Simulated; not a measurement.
# Yb4In2Ge4, a composed functional: a self-consistent calculation at fixed positions

Program: an electronic-structure code (development build), plane waves with its own PAW datasets. The cell is strained, with displaced atoms. It was generated, and needn't be a real material.

## Input

Lengths are in Å, energies in eV and positions fractional. Keys for the starting density, mixing and convergence are left out.

```yaml
crystal:
  lattice:
    - [7.3393, 0.106537, -0.217771]
    - [0.106537, 7.053973, 0.08413]
    - [-0.130164, 0.050285, 4.069027]
  atoms:
    - { symbol: Yb, position: [0.187967, 0.66709, 0.501945] }
    - { symbol: Yb, position: [0.330926, 0.167687, 0.485758] }
    - { symbol: Yb, position: [0.830369, 0.315012, 0.5285] }
    - { symbol: Yb, position: [0.666485, 0.825758, 0.481624] }
    - { symbol: In, position: [0.009157, 0.993241, 0.982787] }
    - { symbol: In, position: [0.509249, 0.471406, 0.013197] }
    - { symbol: Ge, position: [0.373704, 0.874992, 0.023957] }
    - { symbol: Ge, position: [0.117952, 0.364528, 0.000978] }
    - { symbol: Ge, position: [0.624987, 0.126613, 0.984825] }
    - { symbol: Ge, position: [0.865116, 0.6341, 0.013712] }
kpoints:
  mp_grid: { grid: [3, 3, 5], shift: [0.5, 0.5, 0.0] }
magnetization:
  spin_polarized: false
scf:
  occupations: { method: fermi_dirac }
  lower_state_search: standard
hamiltonian:
  pseudopotentials: { kind: paw }
  xc: { exchange: r2scan, correlation: pbe }
basis:
  ecutwfc: 500
```

## Result

- Free energy: -83653.0177 eV per cell, -8365.3018 eV per atom (its zero depends on the PAW datasets)
- Energy extrapolated to zero smearing: -83652.8043 eV per cell
- Valence electrons: 178
- k-points at the start of the run: 23
- Spin: not polarised

Electrons near each atom are the smooth valence density's integral over a sphere (radii in Å: Yb 1.40, In 1.40, Ge 1.40). The spheres may overlap, only waves up to 11 Å⁻¹ are summed, and the values aren't ionic charges.

| Atom | Electrons |
|---|---|
| Yb 1 | 22.08 |
| Yb 2 | 22.14 |
| Yb 3 | 22.13 |
| Yb 4 | 22.12 |
| In 5 | 11.52 |
| In 6 | 11.55 |
| Ge 7 | 13.24 |
| Ge 8 | 13.19 |
| Ge 9 | 13.28 |
| Ge 10 | 13.16 |

Long-wave Fourier components of the smooth valence density, as its integral over the cell times exp(-iG·r), in electrons:

| h k l | d, Å | Re | Im |
|---|---|---|---|
| 1 0 0 | 7.326 | -2.87 | -0.37 |
| 0 1 0 | 7.050 | 2.52 | -2.43 |
| 1 1 0 | 5.160 | -19.0 | -1.51 |
| 1 -1 0 | 5.003 | -20.9 | 0.75 |
| 0 0 1 | 4.062 | -12.4 | -1.70 |
| 2 0 0 | 3.663 | -24.3 | 0.26 |
| 1 0 -1 | 3.650 | 5.68 | -2.84 |
| 0 1 1 | 3.559 | 5.37 | -2.30 |
| 0 2 0 | 3.525 | -27.1 | 0.55 |
| 0 1 -1 | 3.481 | -5.65 | 0.21 |
| 1 0 1 | 3.463 | -1.09 | 6.88 |
| 2 1 0 | 3.292 | 21.5 | -4.19 |
| 1 -1 -1 | 3.252 | 13.7 | -1.90 |
| 1 1 -1 | 3.231 | 9.52 | -6.12 |

This state isn't known to be the ground state.
